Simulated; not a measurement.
# SnAg2Li, PBE: a self-consistent calculation at fixed positions

Program: an electronic-structure code (development build), plane waves with its own PAW datasets. The cell is a known structure type with other elements put in, then strained and with its atoms displaced. It was generated, and needn't be a real material.

## Input

Lengths are in Å, energies in eV and positions fractional. Keys for the starting density, mixing and convergence are left out.

```yaml
crystal:
  lattice:
    - [-0.03655, 3.259742, 3.292782]
    - [3.485507, -0.119059, 3.375291]
    - [3.381376, 3.23812, -0.014928]
  atoms:
    - { symbol: Sn, position: [0.958813, 0.004026, 0.036174] }
    - { symbol: Ag, position: [0.306067, 0.169301, 0.259995] }
    - { symbol: Ag, position: [0.673977, 0.748445, 0.791544] }
    - { symbol: Li, position: [0.544188, 0.47445, 0.536957] }
kpoints:
  mp_grid: { grid: [5, 5, 5], shift: [0.0, 0.5, 0.5] }
magnetization:
  spin_polarized: false
scf:
  occupations: { method: fermi_dirac }
  lower_state_search: "off"
hamiltonian:
  pseudopotentials: { kind: paw }
  xc: pbe
basis:
  ecutwfc: 420
```

## Result

- Free energy: -21410.5228 eV per cell, -5352.6307 eV per atom (its zero depends on the PAW datasets)
- Energy extrapolated to zero smearing: -21410.5079 eV per cell
- Valence electrons: 55
- k-points at the start of the run: 63
- Spin: not polarised

Electrons near each atom are the smooth valence density's integral over a sphere (radii in Å: Sn 1.40, Ag 1.40, Li 1.40). The spheres may overlap, only waves up to 11 Å⁻¹ are summed, and the values aren't ionic charges.

| Atom | Electrons |
|---|---|
| Sn 1 | 12.32 |
| Ag 2 | 18.13 |
| Ag 3 | 18.07 |
| Li 4 | 2.71 |

Long-wave Fourier components of the smooth valence density, as the integral over the cell of the density times exp(-iG·r), in electrons:

| h k l | d, Å | Re | Im |
|---|---|---|---|
| 0 1 0 | 4.004 | 15.0 | 1.30 |
| 1 0 0 | 3.874 | -4.37 | 2.36 |
| 0 0 1 | 3.845 | 10.3 | -2.17 |
| 1 1 1 | 3.818 | 9.72 | 1.11 |
| 0 1 1 | 3.449 | -15.0 | -4.95 |
| 1 1 0 | 3.340 | -14.8 | -6.63 |
| 1 0 1 | 3.305 | -15.0 | 1.85 |
| 1 -1 0 | 2.437 | 24.1 | -2.08 |
| 1 2 1 | 2.422 | 27.0 | 7.92 |
| 0 1 -1 | 2.384 | 26.4 | 10.2 |
| 1 0 -1 | 2.377 | 24.7 | 6.88 |
| 1 1 2 | 2.339 | 27.6 | -2.30 |
| 2 1 1 | 2.316 | 24.5 | 4.57 |
| 0 2 1 | 2.107 | -5.58 | -5.18 |

This state isn't known to be the ground state.
